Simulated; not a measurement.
# Na4Ag2As2, PBE: a self-consistent calculation at fixed positions

Program: an electronic-structure code (development build), plane waves with its own PAW datasets. The cell is strained, with displaced atoms. It was generated, and needn't be a real material.

## Input

Lengths are in Å, energies in eV and positions fractional. Keys for the starting density, mixing and convergence are left out.

```yaml
crystal:
  lattice:
    - [4.362276, 3.617278, -0.052955]
    - [4.366319, -3.622106, -0.03603]
    - [0.05659, 0.012855, -5.537316]
  atoms:
    - { symbol: Na, position: [0.689242, 0.014154, 0.74332] }
    - { symbol: Na, position: [0.321039, 0.063848, 0.264941] }
    - { symbol: Na, position: [0.97464, 0.708994, 0.256197] }
    - { symbol: Na, position: [0.084072, 0.278941, 0.723479] }
    - { symbol: Ag, position: [0.515799, 0.49817, 0.034294] }
    - { symbol: Ag, position: [0.441074, 0.494299, 0.485533] }
    - { symbol: As, position: [0.243877, 0.763385, 0.734434] }
    - { symbol: As, position: [0.724428, 0.228963, 0.302547] }
kpoints:
  mp_grid: { grid: [3, 3, 3], shift: [0.5, 0.0, 0.5] }
magnetization:
  spin_polarized: false
scf:
  occupations: { method: fermi_dirac }
  lower_state_search: "off"
hamiltonian:
  pseudopotentials: { kind: paw }
  xc: pbe
basis:
  ecutwfc: 420
```

## Result

- Free energy: -30839.9068 eV per cell, -3854.9883 eV per atom (its zero depends on the PAW datasets)
- Energy extrapolated to zero smearing: -30839.9065 eV per cell
- Valence electrons: 104
- k-points at the start of the run: 14
- Spin: not polarised

Electrons near each atom are the smooth valence density's integral over a sphere (radii in Å: Na 1.40, Ag 1.40, As 1.40). The spheres may overlap, only waves up to 11 Å⁻¹ are summed, and the values aren't ionic charges.

| Atom | Electrons |
|---|---|
| Na 1 | 8.32 |
| Na 2 | 8.36 |
| Na 3 | 8.27 |
| Na 4 | 8.31 |
| Ag 5 | 18.31 |
| Ag 6 | 18.64 |
| As 7 | 14.35 |
| As 8 | 14.51 |

Long-wave Fourier components of the smooth valence density, as the integral over the cell of the density times exp(-iG·r), in electrons:

| h k l | d, Å | Re | Im |
|---|---|---|---|
| 0 1 0 | 5.575 | -18.7 | -4.66 |
| 1 0 0 | 5.569 | -25.4 | -7.08 |
| 0 0 1 | 5.536 | -8.64 | -4.49 |
| 1 1 0 | 4.364 | 37.9 | 11.2 |
| 1 0 1 | 3.959 | 13.1 | 11.2 |
| 0 1 1 | 3.947 | -11.9 | 9.44 |
| 0 1 -1 | 3.910 | 9.86 | -0.92 |
| 1 0 -1 | 3.894 | -15.0 | -1.02 |
| 1 -1 0 | 3.620 | 3.00 | 0.23 |
| 1 1 1 | 3.462 | 1.90 | -8.39 |
| 1 1 -1 | 3.394 | -6.21 | -5.15 |
| 1 -1 1 | 3.036 | -19.7 | -9.76 |
| 1 -1 -1 | 3.023 | 28.7 | -1.72 |
| 0 2 0 | 2.788 | 4.41 | -6.40 |

This state isn't known to be the ground state.
